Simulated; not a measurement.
# ZrTlNi2, PBE: a self-consistent calculation at fixed positions

Program: an electronic-structure code (development build), plane waves with its own PAW datasets. The cell is a known structure type with other elements put in, then strained and with its atoms displaced. It was generated, and needn't be a real material.

## Input

Lengths are in Å, energies in eV and positions fractional. Keys for the starting density, mixing and convergence are left out.

```yaml
crystal:
  lattice:
    - [0.010769, 3.239319, 3.168579]
    - [3.14891, 0.043522, 3.135826]
    - [3.162255, 3.219911, 0.030177]
  atoms:
    - { symbol: Zr, position: [0.505532, 0.532643, 0.484909] }
    - { symbol: Tl, position: [0.965759, 0.037481, 0.020428] }
    - { symbol: Ni, position: [0.286182, 0.194074, 0.281712] }
    - { symbol: Ni, position: [0.769929, 0.756793, 0.721515] }
kpoints:
  mp_grid: { grid: [5, 5, 5], shift: [0.5, 0.0, 0.5] }
magnetization:
  spin_polarized: false
scf:
  occupations: { method: fermi_dirac }
  lower_state_search: "off"
hamiltonian:
  pseudopotentials: { kind: paw }
  xc: pbe
basis:
  ecutwfc: 420
```

## Result

- Free energy: -27307.8193 eV per cell, -6826.9548 eV per atom (its zero depends on the PAW datasets)
- Energy extrapolated to zero smearing: -27307.7775 eV per cell
- Valence electrons: 61
- k-points at the start of the run: 63
- Spin: not polarised

Electrons near each atom are the smooth valence density's integral over a sphere (radii in Å: Zr 1.40, Tl 1.40, Ni 1.38). The spheres may overlap, only waves up to 11 Å⁻¹ are summed, and the values aren't ionic charges.

| Atom | Electrons |
|---|---|
| Zr 1 | 10.13 |
| Tl 2 | 11.64 |
| Ni 3 | 17.82 |
| Ni 4 | 17.76 |

Long-wave Fourier components of the smooth valence density, as its integral over the cell times exp(-iG·r), in electrons:

| h k l | d, Å | Re | Im |
|---|---|---|---|
| 1 1 1 | 3.686 | 2.36 | -0.23 |
| 1 0 0 | 3.670 | -0.60 | 2.30 |
| 0 0 1 | 3.640 | -4.53 | -1.69 |
| 0 1 0 | 3.620 | 6.75 | 0.45 |
| 1 0 1 | 3.207 | -13.1 | 6.13 |
| 0 1 1 | 3.150 | -14.6 | -7.33 |
| 1 1 0 | 3.137 | -14.3 | -1.05 |
| 2 1 1 | 2.265 | 31.0 | -5.15 |
| 1 1 2 | 2.256 | 30.8 | -2.42 |
| 1 -1 0 | 2.239 | 28.9 | -4.57 |
| 1 0 -1 | 2.224 | 30.3 | -2.70 |
| 1 2 1 | 2.222 | 30.1 | -0.23 |
| 0 1 -1 | 2.221 | 28.9 | 1.86 |
| 2 1 2 | 1.942 | -5.02 | 1.25 |

This state isn't known to be the ground state.
